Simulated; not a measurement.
# Gd4C4B3, PBE: a self-consistent calculation at fixed positions

Program: an electronic-structure code (development build), plane waves with its own PAW datasets. The cell is strained, with displaced atoms. It was generated, and needn't be a real material.

## Input

Lengths are in Å, energies in eV and positions fractional. Keys for the starting density, mixing and convergence are left out.

```yaml
crystal:
  lattice:
    - [3.515967, -0.04175, -0.00572]
    - [-0.057052, 3.601394, -0.040309]
    - [-1.360923, -0.795384, 12.172538]
  atoms:
    - { symbol: Gd, position: [0.154174, 0.987817, 0.341128] }
    - { symbol: Gd, position: [0.838236, 0.047131, 0.657731] }
    - { symbol: Gd, position: [0.635826, 0.451302, 0.144199] }
    - { symbol: Gd, position: [0.397553, 0.575018, 0.858181] }
    - { symbol: C, position: [0.117271, 0.916098, 0.121074] }
    - { symbol: C, position: [0.911265, 0.051949, 0.880192] }
    - { symbol: C, position: [0.631621, 0.479139, 0.323239] }
    - { symbol: C, position: [0.288537, 0.530505, 0.661693] }
    - { symbol: B, position: [0.954663, 0.976606, 0.002734] }
    - { symbol: B, position: [0.786791, 0.467258, 0.455771] }
    - { symbol: B, position: [0.283608, 0.482057, 0.539612] }
kpoints:
  mp_grid: { grid: [5, 5, 2], shift: [0.0, 0.5, 0.5] }
magnetization:
  spin_polarized: false
scf:
  occupations: { method: fermi_dirac }
  lower_state_search: "off"
hamiltonian:
  pseudopotentials: { kind: paw }
  xc: pbe
basis:
  ecutwfc: 420
```

## Result

- Free energy: -38774.9428 eV per cell, -3524.9948 eV per atom (its zero depends on the PAW datasets)
- Energy extrapolated to zero smearing: -38773.4929 eV per cell
- Valence electrons: 97
- k-points at the start of the run: 25
- Spin: not polarised

Electrons near each atom are the smooth valence density's integral over a sphere (radii in Å: Gd 1.40, C 1.06, B 1.15). The spheres may overlap, only waves up to 11 Å⁻¹ are summed, and the values aren't ionic charges.

| Atom | Electrons |
|---|---|
| Gd 1 | 15.97 |
| Gd 2 | 15.97 |
| Gd 3 | 16.11 |
| Gd 4 | 16.01 |
| C 5 | 3.87 |
| C 6 | 3.87 |
| C 7 | 3.88 |
| C 8 | 4.00 |
| B 9 | 3.36 |
| B 10 | 2.85 |
| B 11 | 3.11 |

Long-wave Fourier components of the smooth valence density, as its integral over the cell times exp(-iG·r), in electrons:

| h k l | d, Å | Re | Im |
|---|---|---|---|
| 0 0 1 | 12.160 | 1.89 | -0.57 |
| 0 0 2 | 6.080 | -16.1 | -0.31 |
| 0 0 3 | 4.053 | 3.42 | 1.53 |
| 0 1 0 | 3.590 | -0.85 | -0.36 |
| 0 1 -1 | 3.518 | -12.4 | 3.11 |
| 1 0 0 | 3.492 | -0.77 | 1.51 |
| 1 0 -1 | 3.463 | -10.4 | 2.07 |
| 0 1 1 | 3.373 | -17.2 | 4.05 |
| 1 0 1 | 3.259 | -12.6 | 0.94 |
| 0 1 -2 | 3.202 | 6.76 | -0.89 |
| 1 0 -2 | 3.189 | -21.4 | 1.24 |
| 0 0 4 | 3.040 | -37.7 | 0.03 |
| 0 1 2 | 2.991 | -10.6 | 1.71 |
| 1 0 2 | 2.889 | 23.1 | -1.65 |

This state isn't known to be the ground state.
